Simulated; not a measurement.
# Cu4Ca2S4, r2SCAN: a self-consistent calculation at fixed positions

Program: an electronic-structure code (development build), plane waves with its own PAW datasets. The cell is strained, with displaced atoms. It was generated, and needn't be a real material.

## Input

Lengths are in Å, energies in eV and positions fractional. Keys for the starting density, mixing and convergence are left out.

```yaml
crystal:
  lattice:
    - [5.977775, 3.449685, 0.006565]
    - [-1.959682, 3.392685, 0.017276]
    - [-0.008866, 0.027908, 6.467591]
  atoms:
    - { symbol: Cu, position: [0.135694, 0.514312, 0.39755] }
    - { symbol: Cu, position: [0.660819, 0.037466, 0.377703] }
    - { symbol: Cu, position: [0.315436, 0.033219, 0.681863] }
    - { symbol: Cu, position: [0.839482, 0.441109, 0.655436] }
    - { symbol: Ca, position: [0.01435, 0.922698, 0.009531] }
    - { symbol: Ca, position: [0.513181, 0.511148, 0.974551] }
    - { symbol: S, position: [0.179184, 0.471047, 0.698186] }
    - { symbol: S, position: [0.637998, 0.012763, 0.747974] }
    - { symbol: S, position: [0.348165, 0.942414, 0.253117] }
    - { symbol: S, position: [0.869808, 0.497137, 0.253643] }
kpoints:
  mp_grid: { grid: [3, 5, 3], shift: [0.5, 0.0, 0.0] }
magnetization:
  spin_polarized: false
scf:
  occupations: { method: fermi_dirac }
  lower_state_search: "off"
hamiltonian:
  pseudopotentials: { kind: paw }
  xc: r2scan
basis:
  ecutwfc: 500
```

## Result

- Free energy: -33800.2436 eV per cell, -3380.0244 eV per atom (its zero depends on the PAW datasets)
- Energy extrapolated to zero smearing: -33800.2436 eV per cell
- Valence electrons: 120
- k-points at the start of the run: 23
- Spin: not polarised

Electrons near each atom are the smooth valence density's integral over a sphere (radii in Å: Cu 1.40, Ca 1.40, S 1.32). The spheres may overlap, only waves up to 11 Å⁻¹ are summed, and the values aren't ionic charges.

| Atom | Electrons |
|---|---|
| Cu 1 | 19.25 |
| Cu 2 | 18.50 |
| Cu 3 | 19.09 |
| Cu 4 | 18.57 |
| Ca 5 | 8.54 |
| Ca 6 | 8.57 |
| S 7 | 6.08 |
| S 8 | 5.57 |
| S 9 | 5.44 |
| S 10 | 5.64 |

Long-wave Fourier components of the smooth valence density, as its integral over the cell times exp(-iG·r), in electrons:

| h k l | d, Å | Re | Im |
|---|---|---|---|
| 1 0 0 | 6.902 | 4.03 | -0.84 |
| 0 0 1 | 6.467 | -29.4 | 8.35 |
| 1 0 1 | 4.724 | -0.79 | -2.78 |
| 1 0 -1 | 4.715 | -9.60 | 1.70 |
| 0 1 0 | 3.918 | -0.58 | -7.54 |
| 2 0 0 | 3.451 | -17.5 | -5.47 |
| 1 -1 0 | 3.408 | -34.2 | -5.07 |
| 1 1 0 | 3.407 | -20.7 | 0.50 |
| 0 1 1 | 3.364 | 11.5 | 9.02 |
| 0 1 -1 | 3.338 | -4.20 | 9.66 |
| 0 0 2 | 3.234 | -10.6 | 3.76 |
| 2 0 1 | 3.047 | -3.05 | -1.20 |
| 2 0 -1 | 3.042 | 54.0 | 17.2 |
| 1 1 1 | 3.025 | 57.4 | -7.50 |

This state isn't known to be the ground state.
